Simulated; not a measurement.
# Lu2Br2O2, PBE: a self-consistent calculation at fixed positions

Program: an electronic-structure code (development build), plane waves with its own PAW datasets. The cell is a slab in vacuum. It was generated, and needn't be a real material.

## Input

Lengths are in Å, energies in eV and positions fractional. Keys for the starting density, mixing and convergence are left out.

```yaml
crystal:
  lattice:
    - [8.547147, 0.0, 0.0]
    - [-0.309793, 8.060229, 0.0]
    - [0.0, 0.0, 19.75521309]
  atoms:
    - { symbol: Lu, position: [0.837632, 0.370313, 0.47227369] }
    - { symbol: Lu, position: [0.561674, 0.620201, 0.49969889] }
    - { symbol: Br, position: [0.573492, 0.147151, 0.52975162] }
    - { symbol: Br, position: [0.83786, 0.809938, 0.47024838] }
    - { symbol: O, position: [0.357467, 0.492413, 0.48159379] }
    - { symbol: O, position: [0.030488, 0.488527, 0.49870157] }
kpoints:
  mp_grid: { grid: [2, 3, 1], shift: [0.0, 0.0, 0.0] }
magnetization:
  spin_polarized: false
scf:
  occupations: { method: fermi_dirac }
hamiltonian:
  pseudopotentials: { kind: paw }
  xc: pbe
basis:
  ecutwfc: 420
efield:
  axis: 3
  dipole_correction: true
```

## Result

- Free energy: -36164.2816 eV per cell, -6027.3803 eV per atom (its zero depends on the PAW datasets)
- Energy extrapolated to zero smearing: -36164.1874 eV per cell
- Valence electrons: 76
- k-points at the start of the run: 4
- Spin: not polarised

Electrons near each atom are the smooth valence density's integral over a sphere (radii in Å: Lu 1.40, Br 1.40, O 0.95). The spheres may overlap, only waves up to 11 Å⁻¹ are summed, and the values aren't ionic charges.

| Atom | Electrons |
|---|---|
| Lu 1 | 23.03 |
| Lu 2 | 22.91 |
| Br 3 | 5.95 |
| Br 4 | 5.98 |
| O 5 | 5.44 |
| O 6 | 5.49 |

Long-wave Fourier components of the smooth valence density, as the integral over the cell of the density times exp(-iG·r), in electrons:

| h k l | d, Å | Re | Im |
|---|---|---|---|
| 0 0 1 | 19.755 | -74.4 | -5.00 |
| 0 0 2 | 9.878 | 70.1 | 9.61 |
| 1 0 0 | 8.541 | -9.52 | 30.7 |
| 0 1 0 | 8.060 | -38.5 | -0.93 |
| 1 0 1 | 7.840 | 12.8 | -33.1 |
| 1 0 -1 | 7.840 | 6.26 | -26.8 |
| 0 1 1 | 7.463 | 37.3 | 4.48 |
| 0 1 -1 | 7.463 | 38.8 | -3.07 |
| 0 0 3 | 6.585 | -63.4 | -13.5 |
| 1 0 2 | 6.461 | -15.7 | 33.7 |
| 1 0 -2 | 6.461 | -3.28 | 21.8 |
| 0 1 2 | 6.245 | -35.2 | -7.28 |
| 0 1 -2 | 6.245 | -38.5 | 7.20 |
| 1 -1 0 | 5.978 | -2.23 | 5.52 |

This state isn't known to be the ground state.
